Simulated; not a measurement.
# F6CrCs2, r2SCAN: a self-consistent calculation at fixed positions

Program: an electronic-structure code (development build), plane waves with its own PAW datasets. The cell matches entry 1541456 of the Crystallography Open Database, at 1.022 times its volume per atom.

## Input

Lengths are in Å, energies in eV and positions fractional. Keys for the starting density, mixing and convergence are left out.

```yaml
crystal:
  lattice:
    - [0.0, 4.543519, 4.543519]
    - [4.543519, 0.0, 4.543519]
    - [4.543519, 4.543519, 0.0]
  atoms:
    - { symbol: F, position: [0.808, 0.192, 0.192] }
    - { symbol: F, position: [0.192, 0.808, 0.192] }
    - { symbol: F, position: [0.192, 0.808, 0.808] }
    - { symbol: F, position: [0.808, 0.192, 0.808] }
    - { symbol: F, position: [0.192, 0.192, 0.808] }
    - { symbol: F, position: [0.808, 0.808, 0.192] }
    - { symbol: Cr, position: [0.0, 0.0, 0.0] }
    - { symbol: Cs, position: [0.25, 0.25, 0.25] }
    - { symbol: Cs, position: [0.75, 0.75, 0.75] }
kpoints:
  mp_grid: { grid: [4, 4, 4], shift: [0.0, 0.0, 0.0] }
magnetization:
  spin_polarized: false
scf:
  occupations: { method: fermi_dirac }
  lower_state_search: "off"
hamiltonian:
  pseudopotentials: { kind: paw }
  xc: r2scan
basis:
  ecutwfc: 500
```

## Result

- Free energy: -19621.0403 eV per cell, -2180.1156 eV per atom (its zero depends on the PAW datasets)
- Energy extrapolated to zero smearing: -19620.8511 eV per cell
- Valence electrons: 74
- k-points at the start of the run: 8
- Spin: not polarised

Electrons near each atom are the smooth valence density's integral over a sphere (radii in Å: F 0.96, Cr 1.40, Cs 1.40). The spheres may overlap, only waves up to 11 Å⁻¹ are summed, and the values aren't ionic charges.

| Atom | Electrons |
|---|---|
| F 1 | 6.79 |
| F 2 | 6.79 |
| F 3 | 6.79 |
| F 4 | 6.79 |
| F 5 | 6.79 |
| F 6 | 6.79 |
| Cr 7 | 16.79 |
| Cs 8 | 6.67 |
| Cs 9 | 6.67 |

Long-wave Fourier components of the smooth valence density, as its integral over the cell times exp(-iG·r), in electrons:

| h k l | d, Å | Re | Im |
|---|---|---|---|
| 0 0 1 | 5.246 | 25.7 | 0.00 |
| 0 1 0 | 5.246 | 25.7 | 0.00 |
| 1 0 0 | 5.246 | 25.7 | 0.00 |
| 1 1 1 | 5.246 | 25.7 | 0.00 |
| 0 1 1 | 4.543 | 16.5 | 0.00 |
| 1 0 1 | 4.543 | 16.5 | 0.00 |
| 1 1 0 | 4.543 | 16.5 | 0.00 |
| 1 2 1 | 3.213 | 10.7 | 0.00 |
| 2 1 1 | 3.213 | 10.7 | 0.00 |
| 0 1 -1 | 3.213 | 10.7 | 0.00 |
| 1 0 -1 | 3.213 | 10.7 | 0.00 |
| 1 1 2 | 3.213 | 10.7 | 0.00 |
| 1 -1 0 | 3.213 | 10.7 | 0.00 |
| 0 1 2 | 2.740 | 6.74 | 0.00 |

This state isn't known to be the ground state.
